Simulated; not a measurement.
# Br3PtK2, a composed functional: a self-consistent calculation at fixed positions

Program: an electronic-structure code (development build), plane waves with its own PAW datasets. The cell is a crystal's, with a point defect. It was generated, and needn't be a real material.

## Input

Lengths are in Å, energies in eV and positions fractional. Keys for the starting density, mixing and convergence are left out.

```yaml
crystal:
  lattice:
    - [7.685735, 0.111683, 0.151665]
    - [0.111683, 7.523863, 0.093635]
    - [0.088207, 0.054457, 4.26346]
  atoms:
    - { symbol: Br, position: [0.270146, 0.199415, 0.010869] }
    - { symbol: Br, position: [0.774989, 0.187331, 0.967251] }
    - { symbol: Br, position: [0.193703, 0.761866, 0.002366] }
    - { symbol: Pt, position: [0.997448, 0.022347, 0.058127] }
    - { symbol: K, position: [0.498547, 0.972799, 0.458846] }
    - { symbol: K, position: [0.021495, 0.505973, 0.473804] }
kpoints:
  mp_grid: { grid: [3, 3, 4], shift: [0.0, 0.5, 0.5] }
magnetization:
  spin_polarized: false
scf:
  occupations: { method: fermi_dirac, width: 0.0299 }
  lower_state_search: "off"
hamiltonian:
  pseudopotentials: { kind: paw }
  xc:
    exchange: { pbe: { weight: 1.0, kappa: 1.026, mu: 0.196 } }
    correlation: pbe
total_charge: -1
basis:
  ecutwfc: 420
```

## Result

- Free energy: -23876.3536 eV per cell, -3979.3923 eV per atom (its zero depends on the PAW datasets)
- Energy extrapolated to zero smearing: -23876.3536 eV per cell
- Valence electrons: 58
- k-points at the start of the run: 18
- Spin: not polarised

Electrons near each atom are the smooth valence density's integral over a sphere (radii in Å: Br 1.40, Pt 1.40, K 1.40). The spheres may overlap, only waves up to 11 Å⁻¹ are summed, and the values aren't ionic charges.

| Atom | Electrons |
|---|---|
| Br 1 | 6.21 |
| Br 2 | 6.57 |
| Br 3 | 6.23 |
| Pt 4 | 17.35 |
| K 5 | 7.83 |
| K 6 | 7.83 |

Long-wave Fourier components of the smooth valence density, as its integral over the cell times exp(-iG·r), in electrons:

| h k l | d, Å | Re | Im |
|---|---|---|---|
| 1 0 0 | 7.679 | 19.0 | -6.76 |
| 0 1 0 | 7.520 | 21.2 | -6.21 |
| 1 1 0 | 5.451 | 6.42 | 0.07 |
| 1 -1 0 | 5.297 | -3.47 | 2.45 |
| 0 0 1 | 4.260 | 14.2 | -7.17 |
| 2 0 0 | 3.839 | 13.9 | -1.22 |
| 1 0 1 | 3.790 | 12.3 | -6.76 |
| 0 2 0 | 3.760 | 13.9 | -6.58 |
| 0 1 1 | 3.746 | 15.3 | -11.1 |
| 0 1 -1 | 3.668 | 14.6 | -1.34 |
| 1 0 -1 | 3.664 | 14.3 | 1.14 |
| 2 1 0 | 3.460 | 13.9 | 5.87 |
| 1 1 1 | 3.434 | 24.5 | -1.23 |
| 1 2 0 | 3.416 | 11.4 | -2.44 |

This state isn't known to be the ground state.
